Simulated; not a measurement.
# LiCs2F6Ga, a composed functional: a self-consistent calculation at fixed positions

Program: an electronic-structure code (development build), plane waves with its own PAW datasets. The cell matches entry 1529579 of the Crystallography Open Database, at 0.995 times its volume per atom.

## Input

Lengths are in Å, energies in eV and positions fractional. Keys for the starting density, mixing and convergence are left out.

```yaml
crystal:
  lattice:
    - [6.23751619, 0.0, 0.0]
    - [-3.1187581, 5.40184473, 0.0]
    - [0.0, 0.0, 5.07665344]
  atoms:
    - { symbol: Li, position: [0.0, 0.0, 0.5] }
    - { symbol: Cs, position: [0.3333, 0.6666, 0.2699] }
    - { symbol: Cs, position: [0.6666, 0.3333, 0.7301] }
    - { symbol: F, position: [0.1388, 0.278, 0.7618] }
    - { symbol: F, position: [0.722, 0.8608, 0.7618] }
    - { symbol: F, position: [0.1392, 0.8612, 0.7618] }
    - { symbol: F, position: [0.278, 0.1388, 0.2382] }
    - { symbol: F, position: [0.8608, 0.722, 0.2382] }
    - { symbol: F, position: [0.8612, 0.1392, 0.2382] }
    - { symbol: Ga, position: [0.0, 0.0, 0.0] }
kpoints:
  mp_grid: { grid: [4, 4, 4], shift: [0.0, 0.0, 0.0] }
magnetization:
  spin_polarized: false
scf:
  occupations: { method: gaussian, width: 0.16 }
  lower_state_search: "off"
hamiltonian:
  pseudopotentials: { kind: paw }
  xc: { exchange: r2scan, correlation: pbe }
basis:
  ecutwfc: 500
```

## Result

- Free energy: -20237.8052 eV per cell, -2023.7805 eV per atom (its zero depends on the PAW datasets)
- Energy extrapolated to zero smearing: -20237.8052 eV per cell
- Valence electrons: 76
- k-points at the start of the run: 24
- Spin: not polarised

Electrons near each atom are the smooth valence density's integral over a sphere (radii in Å: Li 1.40, Cs 1.40, F 0.96, Ga 1.40). The spheres may overlap, only waves up to 11 Å⁻¹ are summed, and the values aren't ionic charges.

| Atom | Electrons |
|---|---|
| Li 1 | 3.71 |
| Cs 2 | 6.69 |
| Cs 3 | 6.69 |
| F 4 | 6.77 |
| F 5 | 6.77 |
| F 6 | 6.77 |
| F 7 | 6.77 |
| F 8 | 6.77 |
| F 9 | 6.77 |
| Ga 10 | 13.00 |

Long-wave Fourier components of the smooth valence density, as its integral over the cell times exp(-iG·r), in electrons:

| h k l | d, Å | Re | Im |
|---|---|---|---|
| 1 -1 0 | 5.402 | 22.0 | 0.00 |
| 1 0 0 | 5.402 | 22.0 | 0.00 |
| 0 1 0 | 5.402 | 22.0 | 0.00 |
| 0 0 1 | 5.077 | 10.0 | 0.00 |
| 1 -1 1 | 3.699 | 9.88 | 0.00 |
| 1 -1 -1 | 3.699 | 8.59 | 0.00 |
| 1 0 1 | 3.699 | 8.59 | 0.00 |
| 1 0 -1 | 3.699 | 9.88 | 0.00 |
| 0 1 1 | 3.699 | 9.88 | 0.00 |
| 0 1 -1 | 3.699 | 8.59 | 0.00 |
| 1 -2 0 | 3.119 | 9.11 | -0.06 |
| 2 -1 0 | 3.119 | 9.11 | 0.06 |
| 1 1 0 | 3.119 | 9.11 | -0.05 |
| 2 -2 0 | 2.701 | -5.56 | 0.00 |

This state isn't known to be the ground state.
